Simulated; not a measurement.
# Pt4Al2Ca4, r2SCAN: a self-consistent calculation at fixed positions

Program: an electronic-structure code (development build), plane waves with its own PAW datasets. The cell is disordered. It was generated, and needn't be a real material.

## Input

Lengths are in Å, energies in eV and positions fractional. Keys for the starting density, mixing and convergence are left out.

```yaml
crystal:
  lattice:
    - [5.388602, -0.875469, -0.580836]
    - [-1.211403, 5.966115, -0.543039]
    - [1.065408, 1.004616, 7.141748]
  atoms:
    - { symbol: Pt, position: [0.529508, 0.040228, 0.426971] }
    - { symbol: Pt, position: [0.043131, 0.732549, 0.429851] }
    - { symbol: Pt, position: [0.794525, 0.494036, 0.134492] }
    - { symbol: Pt, position: [0.269624, 0.455059, 0.123254] }
    - { symbol: Al, position: [0.545195, 0.615117, 0.408166] }
    - { symbol: Al, position: [0.643335, 0.856573, 0.117071] }
    - { symbol: Ca, position: [0.183697, 0.960823, 0.065203] }
    - { symbol: Ca, position: [0.323184, 0.662848, 0.752765] }
    - { symbol: Ca, position: [0.09146, 0.222288, 0.482567] }
    - { symbol: Ca, position: [0.699864, 0.182255, 0.819937] }
kpoints:
  mp_grid: { grid: [4, 3, 3], shift: [0.5, 0.5, 0.0] }
magnetization:
  spin_polarized: false
scf:
  occupations: { method: fermi_dirac }
  lower_state_search: "off"
hamiltonian:
  pseudopotentials: { kind: paw }
  xc: r2scan
basis:
  ecutwfc: 500
```

## Result

- Free energy: -58518.0574 eV per cell, -5851.8057 eV per atom (its zero depends on the PAW datasets)
- Energy extrapolated to zero smearing: -58517.9740 eV per cell
- Valence electrons: 118
- k-points at the start of the run: 18
- Spin: not polarised

Electrons near each atom are the smooth valence density's integral over a sphere (radii in Å: Pt 1.40, Al 1.40, Ca 1.40). The spheres may overlap, only waves up to 11 Å⁻¹ are summed, and the values aren't ionic charges.

| Atom | Electrons |
|---|---|
| Pt 1 | 16.99 |
| Pt 2 | 17.00 |
| Pt 3 | 16.99 |
| Pt 4 | 17.04 |
| Al 5 | 2.28 |
| Al 6 | 2.27 |
| Ca 7 | 8.58 |
| Ca 8 | 8.53 |
| Ca 9 | 8.54 |
| Ca 10 | 8.49 |

Long-wave Fourier components of the smooth valence density, as its integral over the cell times exp(-iG·r), in electrons:

| h k l | d, Å | Re | Im |
|---|---|---|---|
| 0 0 1 | 7.287 | -3.98 | -28.8 |
| 0 1 0 | 5.744 | -9.02 | 3.06 |
| 1 0 0 | 5.160 | 3.04 | -10.8 |
| 1 -1 0 | 4.722 | -22.1 | -7.58 |
| 0 1 1 | 4.569 | -20.2 | 4.01 |
| 0 1 -1 | 4.455 | -24.4 | -17.5 |
| 1 0 1 | 4.263 | -4.35 | -5.87 |
| 1 0 -1 | 4.161 | -0.40 | 8.27 |
| 1 -1 1 | 3.966 | -3.79 | -1.76 |
| 1 -1 -1 | 3.959 | 24.4 | 6.20 |
| 0 0 2 | 3.643 | 15.8 | -3.74 |
| 1 1 0 | 3.317 | -2.19 | 10.8 |
| 0 1 2 | 3.114 | 9.44 | 26.1 |
| 1 1 1 | 3.055 | 10.7 | 4.89 |

This state isn't known to be the ground state.
